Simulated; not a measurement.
# C2I2O4Pb2, PBE: a self-consistent calculation at fixed positions

Program: an electronic-structure code (development build), plane waves with its own PAW datasets. The cell is a known structure type with other elements put in, at an estimated volume. It was generated, and needn't be a real material.

## Input

Lengths are in Å, energies in eV and positions fractional. Keys for the starting density, mixing and convergence are left out.

```yaml
crystal:
  lattice:
    - [3.185673, 3.148299, 0.0]
    - [3.185673, -3.148299, 0.0]
    - [0.921326, 0.0, -10.061378]
  atoms:
    - { symbol: C, position: [0.633, 0.367, 0.5] }
    - { symbol: C, position: [0.367, 0.633, 0.5] }
    - { symbol: I, position: [0.273, 0.273, 0.8811] }
    - { symbol: I, position: [0.727, 0.727, 0.1189] }
    - { symbol: O, position: [0.788, 0.328, 0.6109] }
    - { symbol: O, position: [0.672, 0.212, 0.3891] }
    - { symbol: O, position: [0.212, 0.672, 0.3891] }
    - { symbol: O, position: [0.328, 0.788, 0.6109] }
    - { symbol: Pb, position: [0.7732, 0.7732, 0.777] }
    - { symbol: Pb, position: [0.2268, 0.2268, 0.223] }
kpoints:
  mp_grid: { grid: [4, 4, 2], shift: [0.5, 0.5, 0.0] }
magnetization:
  spin_polarized: false
scf:
  occupations: { method: fermi_dirac, width: 0.0719 }
  lower_state_search: "off"
hamiltonian:
  pseudopotentials: { kind: paw }
  xc: pbe
basis:
  ecutwfc: 420
```

## Result

- Free energy: -41609.1940 eV per cell, -4160.9194 eV per atom (its zero depends on the PAW datasets)
- Energy extrapolated to zero smearing: -41609.1940 eV per cell
- Valence electrons: 94
- k-points at the start of the run: 12
- Spin: not polarised

Electrons near each atom are the smooth valence density's integral over a sphere (radii in Å: C 1.06, I 1.40, O 0.95, Pb 1.40). The spheres may overlap, only waves up to 11 Å⁻¹ are summed, and the values aren't ionic charges.

| Atom | Electrons |
|---|---|
| C 1 | 4.69 |
| C 2 | 4.69 |
| I 3 | 15.12 |
| I 4 | 15.12 |
| O 5 | 5.76 |
| O 6 | 5.76 |
| O 7 | 5.76 |
| O 8 | 5.76 |
| Pb 9 | 11.73 |
| Pb 10 | 11.73 |

Long-wave Fourier components of the smooth valence density, as its integral over the cell times exp(-iG·r), in electrons:

| h k l | d, Å | Re | Im |
|---|---|---|---|
| 0 0 1 | 10.061 | 2.50 | 0.00 |
| 0 0 2 | 5.031 | -7.97 | 0.00 |
| 0 1 0 | 4.469 | -7.21 | 0.00 |
| 1 0 0 | 4.469 | -7.21 | 0.00 |
| 0 1 1 | 4.185 | 1.07 | 0.00 |
| 1 0 1 | 4.185 | 1.07 | 0.00 |
| 0 1 -1 | 3.990 | 5.38 | 0.00 |
| 1 0 -1 | 3.990 | 5.38 | 0.00 |
| 0 1 2 | 3.453 | 11.4 | 0.00 |
| 1 0 2 | 3.453 | 11.4 | 0.00 |
| 0 0 3 | 3.354 | -16.9 | 0.00 |
| 0 1 -2 | 3.240 | -22.5 | 0.00 |
| 1 0 -2 | 3.240 | -22.5 | 0.00 |
| 1 1 0 | 3.172 | -17.2 | 0.00 |

This state isn't known to be the ground state.
